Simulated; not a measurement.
# SnSe4Cu2Zn, PBE: a self-consistent calculation at fixed positions

Program: an electronic-structure code (development build), plane waves with its own PAW datasets. The cell matches entry 1531983 of the Crystallography Open Database, at 1.007 times its volume per atom.

## Input

Lengths are in Å, energies in eV and positions fractional. Keys for the starting density, mixing and convergence are left out.

```yaml
crystal:
  lattice:
    - [0.0, 5.701071, 0.0]
    - [5.701071, 0.0, 0.0]
    - [2.850535, 2.850535, -5.681727]
  atoms:
    - { symbol: Sn, position: [0.5, 0.5, 0.0] }
    - { symbol: Se, position: [0.6301, 0.6301, 0.2572] }
    - { symbol: Se, position: [0.3699, 0.8873, 0.7428] }
    - { symbol: Se, position: [0.1127, 0.1127, 0.2572] }
    - { symbol: Se, position: [0.8873, 0.3699, 0.7428] }
    - { symbol: Cu, position: [0.75, 0.25, 0.5] }
    - { symbol: Cu, position: [0.25, 0.75, 0.5] }
    - { symbol: Zn, position: [0.0, 0.0, 0.0] }
kpoints:
  mp_grid: { grid: [4, 4, 3], shift: [0.0, 0.0, 0.5] }
magnetization:
  spin_polarized: false
scf:
  occupations: { method: fermi_dirac }
  lower_state_search: "off"
hamiltonian:
  pseudopotentials: { kind: paw }
  xc: pbe
basis:
  ecutwfc: 420
```

## Result

- Free energy: -44472.8549 eV per cell, -5559.1069 eV per atom (its zero depends on the PAW datasets)
- Energy extrapolated to zero smearing: -44472.8467 eV per cell
- Valence electrons: 128
- k-points at the start of the run: 17
- Spin: not polarised

Electrons near each atom are the smooth valence density's integral over a sphere (radii in Å: Sn 1.40, Se 1.40, Cu 1.40, Zn 1.40). The spheres may overlap, only waves up to 11 Å⁻¹ are summed, and the values aren't ionic charges.

| Atom | Electrons |
|---|---|
| Sn 1 | 12.33 |
| Se 2 | 15.16 |
| Se 3 | 15.16 |
| Se 4 | 15.16 |
| Se 5 | 15.16 |
| Cu 6 | 18.57 |
| Cu 7 | 18.57 |
| Zn 8 | 11.40 |

Long-wave Fourier components of the smooth valence density, as its integral over the cell times exp(-iG·r), in electrons:

| h k l | d, Å | Re | Im |
|---|---|---|---|
| 0 0 1 | 5.682 | -15.3 | 0.00 |
| 0 1 1 | 5.096 | 1.30 | 0.00 |
| 1 0 1 | 5.096 | 1.30 | 0.00 |
| 0 1 0 | 5.096 | 1.30 | 0.00 |
| 1 0 0 | 5.096 | 1.30 | 0.00 |
| 1 1 1 | 4.031 | -12.9 | 0.00 |
| 1 -1 0 | 4.031 | -12.9 | 0.00 |
| 1 1 2 | 3.288 | 47.8 | 45.9 |
| 1 1 0 | 3.288 | 47.8 | -45.9 |
| 1 -1 1 | 3.288 | 47.8 | -45.9 |
| 1 -1 -1 | 3.288 | 47.8 | 45.9 |
| 0 1 2 | 3.155 | -1.58 | 0.00 |
| 0 1 -1 | 3.155 | -1.58 | 0.00 |
| 1 0 2 | 3.155 | -1.58 | 0.00 |

This state isn't known to be the ground state.
